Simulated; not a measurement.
# S2Li2Cu2, a composed functional: a self-consistent calculation at fixed positions

Program: an electronic-structure code (development build), plane waves with its own PAW datasets. The cell is a known structure type with other elements put in, then strained and with its atoms displaced. It was generated, and needn't be a real material.

## Input

Lengths are in Å, energies in eV and positions fractional. Keys for the starting density, mixing and convergence are left out.

```yaml
crystal:
  lattice:
    - [3.789541, 0.084282, 0.051558]
    - [0.084282, 3.743709, -0.032096]
    - [0.085762, -0.053389, 6.054213]
  atoms:
    - { symbol: S, position: [0.29467, 0.269154, 0.699081], spin: 0.0 }
    - { symbol: S, position: [0.713072, 0.779967, 0.290796], spin: 0.0 }
    - { symbol: Li, position: [0.212812, 0.1889, 0.152549], spin: 0.0 }
    - { symbol: Li, position: [0.746314, 0.695043, 0.835143], spin: 0.0 }
    - { symbol: Cu, position: [0.696411, 0.226727, 0.488112], spin: 1.0 }
    - { symbol: Cu, position: [0.204906, 0.767627, 0.528078], spin: 1.0 }
kpoints:
  mp_grid: { grid: [3, 3, 2], shift: [0, 0, 0] }
magnetization:
  spin_polarized: true
scf:
  occupations: { method: gaussian, width: 0.0329 }
hamiltonian:
  pseudopotentials: { kind: paw }
  xc:
    exchange: pbe
    correlation: pbe
    exx: { coeff: 0.241, omega: 0.162 }
basis:
  ecutwfc: 420
```

## Result

The hybrid ran on the mesh above. Its free energy and density were then corrected to a 5×5×3 mesh, by adding the change that a PBE run showed between the two meshes.

- Free energy: -15466.3373 eV per cell, -2577.7229 eV per atom (its zero depends on the PAW datasets)
- Valence electrons: 56
- k-points at the start of the run: 10
- Spin: collinear, with every site's spin moment under 0.01 μB

Electrons near each atom are the smooth valence density's integral over a sphere (radii in Å: S 1.32, Li 1.40, Cu 1.40). The spheres may overlap, only waves up to 11 Å⁻¹ are summed, and the values aren't ionic charges.

| Atom | Electrons |
|---|---|
| S 1 | 5.93 |
| S 2 | 5.70 |
| Li 3 | 2.58 |
| Li 4 | 2.67 |
| Cu 5 | 19.57 |
| Cu 6 | 19.21 |

Long-wave Fourier components of the smooth valence density, as the integral over the cell of the density times exp(-iG·r), in electrons:

| h k l | d, Å | Re | Im |
|---|---|---|---|
| 0 0 1 | 6.052 | -35.1 | 1.80 |
| 1 0 0 | 3.785 | -2.23 | -0.16 |
| 0 1 0 | 3.740 | 4.40 | 0.08 |
| 1 0 1 | 3.251 | 7.59 | 0.74 |
| 0 1 -1 | 3.208 | -2.73 | 2.13 |
| 1 0 -1 | 3.169 | -4.44 | -0.46 |
| 0 1 1 | 3.156 | -4.91 | -1.71 |
| 0 0 2 | 3.026 | 22.1 | -3.34 |
| 1 1 0 | 2.723 | 18.8 | 8.07 |
| 1 -1 0 | 2.603 | -18.9 | -8.16 |
| 1 1 1 | 2.490 | -26.2 | -8.11 |
| 1 1 -1 | 2.477 | -24.2 | -10.8 |
| 1 -1 1 | 2.419 | 27.4 | 5.87 |
| 1 0 2 | 2.397 | -10.9 | -2.18 |

This state isn't known to be the ground state.
